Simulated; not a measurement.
# NClH4, PBE: a self-consistent calculation at fixed positions

Program: an electronic-structure code (development build), plane waves with its own PAW datasets. The cell is a known structure type with other elements put in, then strained and with its atoms displaced. It was generated, and needn't be a real material.

## Input

Lengths are in Å, energies in eV and positions fractional. Keys for the starting density, mixing and convergence are left out.

```yaml
crystal:
  lattice:
    - [3.954709, 0.048634, -0.040956]
    - [0.048634, 3.960685, -0.007479]
    - [-0.040956, -0.007479, 3.982272]
  atoms:
    - { symbol: "N", position: [0.002855, 0.007084, 0.001988] }
    - { symbol: Cl, position: [0.487892, 0.497957, 0.496368] }
    - { symbol: H, position: [0.142301, 0.156901, 0.151981] }
    - { symbol: H, position: [0.154352, 0.854764, 0.85506] }
    - { symbol: H, position: [0.848832, 0.852434, 0.153692] }
    - { symbol: H, position: [0.843406, 0.150943, 0.857244] }
kpoints:
  mp_grid: { grid: [5, 5, 5], shift: [0.0, 0.0, 0.0] }
magnetization:
  spin_polarized: false
scf:
  occupations: { method: cold, width: 0.021 }
  lower_state_search: "off"
hamiltonian:
  pseudopotentials: { kind: paw }
  xc: pbe
basis:
  ecutwfc: 420
```

## Result

- Free energy: -1530.5064 eV per cell, -255.0844 eV per atom (its zero depends on the PAW datasets)
- Energy extrapolated to zero smearing: -1530.5064 eV per cell
- Valence electrons: 16
- k-points at the start of the run: 63
- Spin: not polarised

Electrons near each atom are the smooth valence density's integral over a sphere (radii in Å: N 1.02, Cl 1.28, H 0.66). The spheres may overlap, only waves up to 11 Å⁻¹ are summed, and the values aren't ionic charges.

| Atom | Electrons |
|---|---|
| N 1 | 5.65 |
| Cl 2 | 6.20 |
| H 3 | 0.96 |
| H 4 | 0.91 |
| H 5 | 0.84 |
| H 6 | 0.95 |

Long-wave Fourier components of the smooth valence density, as its integral over the cell times exp(-iG·r), in electrons:

| h k l | d, Å | Re | Im |
|---|---|---|---|
| 0 0 1 | 3.982 | 0.72 | -0.20 |
| 0 1 0 | 3.960 | 0.71 | -0.28 |
| 1 0 0 | 3.953 | 0.72 | -0.42 |
| 1 0 -1 | 2.835 | 7.27 | 0.22 |
| 1 1 0 | 2.833 | 7.27 | 0.07 |
| 0 1 -1 | 2.812 | 7.23 | -0.16 |
| 0 1 1 | 2.803 | 7.18 | -0.11 |
| 1 0 1 | 2.777 | 7.09 | 0.17 |
| 1 -1 0 | 2.764 | 7.03 | 0.34 |
| 1 1 -1 | 2.327 | 0.98 | -1.12 |
| 1 1 1 | 2.290 | 1.02 | 0.38 |
| 1 -1 -1 | 2.283 | 0.91 | 0.91 |
| 1 -1 1 | 2.258 | 1.02 | -0.94 |
| 0 0 2 | 1.991 | 3.17 | 0.03 |

This state isn't known to be the ground state.
